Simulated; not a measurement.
# Ga2Sc3S7Na, PBE: a self-consistent calculation at fixed positions

Program: an electronic-structure code (development build), plane waves with its own PAW datasets. The cell is a crystal's, with a point defect. It was generated, and needn't be a real material.

## Input

Lengths are in Å, energies in eV and positions fractional. Keys for the starting density, mixing and convergence are left out.

```yaml
crystal:
  lattice:
    - [3.601846, 6.721043, 0.042301]
    - [-3.907021, 6.897236, -0.056062]
    - [0.078784, -0.006363, 6.045417]
  atoms:
    - { symbol: Ga, position: [0.678037, 0.642572, 0.402798] }
    - { symbol: Ga, position: [0.343954, 0.33124, 0.594283] }
    - { symbol: Sc, position: [0.508131, 0.504161, 0.987279] }
    - { symbol: Sc, position: [0.981439, 0.514848, 0.990551] }
    - { symbol: Sc, position: [0.509311, 0.98839, 0.008084] }
    - { symbol: S, position: [0.676076, 0.664223, 0.787137] }
    - { symbol: S, position: [0.332915, 0.334556, 0.235041] }
    - { symbol: S, position: [0.354051, 0.803944, 0.235711] }
    - { symbol: S, position: [0.815002, 0.355736, 0.217274] }
    - { symbol: S, position: [0.818602, 0.829913, 0.253161] }
    - { symbol: S, position: [0.17726, 0.18108, 0.74966] }
    - { symbol: S, position: [0.166093, 0.657467, 0.751801] }
    - { symbol: Na, position: [0.991111, 0.008377, 0.506462] }
kpoints:
  mp_grid: { grid: [3, 3, 3], shift: [0.5, 0.5, 0.5] }
magnetization:
  spin_polarized: false
scf:
  occupations: { method: gaussian, width: 0.0345 }
  lower_state_search: "off"
hamiltonian:
  pseudopotentials: { kind: paw }
  xc: pbe
basis:
  ecutwfc: 420
```

## Result

- Free energy: -21790.5309 eV per cell, -1676.1947 eV per atom (its zero depends on the PAW datasets)
- Energy extrapolated to zero smearing: -21790.5309 eV per cell
- Valence electrons: 110
- k-points at the start of the run: 14
- Spin: not polarised

Electrons near each atom are the smooth valence density's integral over a sphere (radii in Å: Ga 1.40, Sc 1.40, S 1.32, Na 1.40). The spheres may overlap, only waves up to 11 Å⁻¹ are summed, and the values aren't ionic charges.

| Atom | Electrons |
|---|---|
| Ga 1 | 12.26 |
| Ga 2 | 12.20 |
| Sc 3 | 9.56 |
| Sc 4 | 9.64 |
| Sc 5 | 9.45 |
| S 6 | 5.54 |
| S 7 | 5.44 |
| S 8 | 5.37 |
| S 9 | 5.46 |
| S 10 | 5.35 |
| S 11 | 5.34 |
| S 12 | 5.34 |
| Na 13 | 8.24 |

Long-wave Fourier components of the smooth valence density, as its integral over the cell times exp(-iG·r), in electrons:

| h k l | d, Å | Re | Im |
|---|---|---|---|
| 1 1 0 | 6.804 | -15.8 | -5.07 |
| 0 1 0 | 6.700 | -19.3 | 5.18 |
| 1 0 0 | 6.446 | -11.8 | -0.42 |
| 0 0 1 | 6.044 | 3.37 | -3.95 |
| 0 1 -1 | 4.542 | -14.9 | 4.87 |
| 1 1 -1 | 4.521 | 0.01 | -0.79 |
| 1 1 1 | 4.516 | -16.1 | -4.52 |
| 1 0 1 | 4.458 | 7.52 | 5.14 |
| 0 1 1 | 4.436 | 0.54 | 1.41 |
| 1 0 -1 | 4.362 | -22.1 | -1.48 |
| 1 2 0 | 3.963 | 16.2 | 2.53 |
| 2 1 0 | 3.805 | 23.7 | -0.75 |
| 1 -1 0 | 3.751 | 23.6 | -2.60 |
| 2 2 0 | 3.402 | 6.07 | -3.61 |

This state isn't known to be the ground state.
